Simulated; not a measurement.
# Sn2BeTiZn2, r2SCANh: a self-consistent calculation at fixed positions

Program: an electronic-structure code (development build), plane waves with its own PAW datasets. The cell is a crystal's, with a point defect. It was generated, and needn't be a real material.

## Input

Lengths are in Å, energies in eV and positions fractional. Keys for the starting density, mixing and convergence are left out.

```yaml
crystal:
  lattice:
    - [-3.101938, 0.00021, 3.081607]
    - [3.050835, 0.026, 3.030505]
    - [0.02579, 6.109267, 0.026211]
  atoms:
    - { symbol: Sn, position: [0.038412, 0.985701, 0.4979] }
    - { symbol: Sn, position: [0.535078, 0.492687, 0.007701] }
    - { symbol: Be, position: [0.003727, 0.481861, 0.241626] }
    - { symbol: Ti, position: [0.508183, 0.989648, 0.759035] }
    - { symbol: Zn, position: [0.020179, 0.020615, 0.981925] }
    - { symbol: Zn, position: [0.564983, 0.491902, 0.518197] }
kpoints:
  mp_grid: { grid: [3, 3, 2], shift: [0, 0, 0] }
magnetization:
  spin_polarized: false
scf:
  occupations: { method: cold, width: 0.0462 }
hamiltonian:
  pseudopotentials: { kind: paw }
  xc: r2scanh
basis:
  ecutwfc: 500
```

## Result

The hybrid ran on the mesh above. Its free energy and density were then corrected to a 4×4×3 mesh, by adding the change that an r2SCAN run showed between the two meshes.

- Free energy: -21322.6576 eV per cell, -3553.7763 eV per atom (its zero depends on the PAW datasets)
- Valence electrons: 66
- k-points at the start of the run: 10
- Spin: not polarised

Electrons near each atom are the smooth valence density's integral over a sphere (radii in Å: Sn 1.40, Be 1.31, Ti 1.40, Zn 1.40). The spheres may overlap, only waves up to 11 Å⁻¹ are summed, and the values aren't ionic charges.

| Atom | Electrons |
|---|---|
| Sn 1 | 12.39 |
| Sn 2 | 12.45 |
| Be 3 | 1.69 |
| Ti 4 | 11.14 |
| Zn 5 | 11.29 |
| Zn 6 | 11.25 |

Long-wave Fourier components of the smooth valence density, as its integral over the cell times exp(-iG·r), in electrons:

| h k l | d, Å | Re | Im |
|---|---|---|---|
| 0 0 1 | 6.109 | 0.65 | 10.7 |
| 1 0 0 | 4.372 | -7.53 | 2.93 |
| 0 1 0 | 4.300 | 7.99 | -0.85 |
| 1 0 1 | 3.556 | -1.78 | -9.03 |
| 1 0 -1 | 3.555 | -0.55 | 8.07 |
| 0 1 1 | 3.536 | -0.43 | 7.26 |
| 0 1 -1 | 3.496 | 0.51 | -11.0 |
| 1 -1 0 | 3.076 | 24.2 | -7.75 |
| 1 1 0 | 3.056 | 24.6 | -8.04 |
| 0 0 2 | 3.054 | 25.3 | 0.17 |
| 1 -1 -1 | 2.757 | 1.01 | 9.06 |
| 1 1 1 | 2.742 | 0.33 | -4.40 |
| 1 -1 1 | 2.738 | 0.13 | -0.85 |
| 1 1 -1 | 2.723 | -0.70 | 5.55 |

This state isn't known to be the ground state.
